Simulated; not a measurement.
# Cr2P2, r2SCAN: a self-consistent calculation at fixed positions

Program: an electronic-structure code (development build), plane waves with its own PAW datasets. The cell is a known structure type with other elements put in, at an estimated volume. It was generated, and needn't be a real material.

## Input

Lengths are in Å, energies in eV and positions fractional. Keys for the starting density, mixing and convergence are left out.

```yaml
crystal:
  lattice:
    - [5.14341776, 2.57170888, 2.57170888]
    - [2.57170888, 5.14341776, 2.57170888]
    - [2.57170888, 2.57170888, 5.14341776]
  atoms:
    - { symbol: Cr, position: [0.0, 0.0, 0.0], spin: 3.0 }
    - { symbol: Cr, position: [0.5, 0.5, 0.5], spin: 3.0 }
    - { symbol: P, position: [0.25, 0.25, 0.25] }
    - { symbol: P, position: [0.75, 0.75, 0.75] }
kpoints:
  mp_grid: { grid: [6, 6, 6], shift: [0.0, 0.0, 0.0] }
magnetization:
  spin_polarized: true
scf:
  occupations: { method: fermi_dirac }
hamiltonian:
  pseudopotentials: { kind: paw }
  xc: r2scan
basis:
  ecutwfc: 500
```

## Result

- Free energy: -8285.1286 eV per cell, -2071.2822 eV per atom (its zero depends on the PAW datasets)
- Energy extrapolated to zero smearing: -8285.1078 eV per cell
- Valence electrons: 38
- k-points at the start of the run: 32
- Spin: collinear
- Total spin moment of the cell: about 6.0 μB

Electrons near each atom are the smooth valence density's integral over a sphere (radii in Å: Cr 1.40, P 1.39). The spheres may overlap, only waves up to 11 Å⁻¹ are summed, and the values aren't ionic charges. The spin moments are the program's own, from other spheres that don't overlap.

| Atom | Electrons | Spin moment, μB |
|---|---|---|
| Cr 1 | 13.09 | 3.07 |
| Cr 2 | 13.09 | 3.07 |
| P 3 | 4.61 | -0.25 |
| P 4 | 4.61 | -0.25 |

Long-wave Fourier components of the smooth valence density, as the integral over the cell of the density times exp(-iG·r), in electrons:

| h k l | d, Å | Re | Im |
|---|---|---|---|
| 0 1 1 | 2.970 | 15.1 | 0.00 |
| 1 0 1 | 2.970 | 15.1 | 0.00 |
| 1 1 0 | 2.970 | 15.1 | 0.00 |
| 2 2 2 | 2.970 | 15.1 | 0.00 |
| 1 1 2 | 2.572 | 19.0 | 0.00 |
| 1 2 1 | 2.572 | 19.0 | 0.00 |
| 2 1 1 | 2.572 | 19.0 | 0.00 |
| 3 2 3 | 1.819 | 12.1 | 0.00 |
| 3 3 2 | 1.819 | 12.1 | 0.00 |
| 0 1 -1 | 1.819 | 12.1 | 0.00 |
| 1 0 -1 | 1.819 | 12.1 | 0.00 |
| 1 -1 0 | 1.819 | 12.1 | 0.00 |
| 2 3 3 | 1.819 | 12.1 | 0.00 |
| 0 0 2 | 1.551 | 9.96 | 0.00 |

This state isn't known to be the ground state.
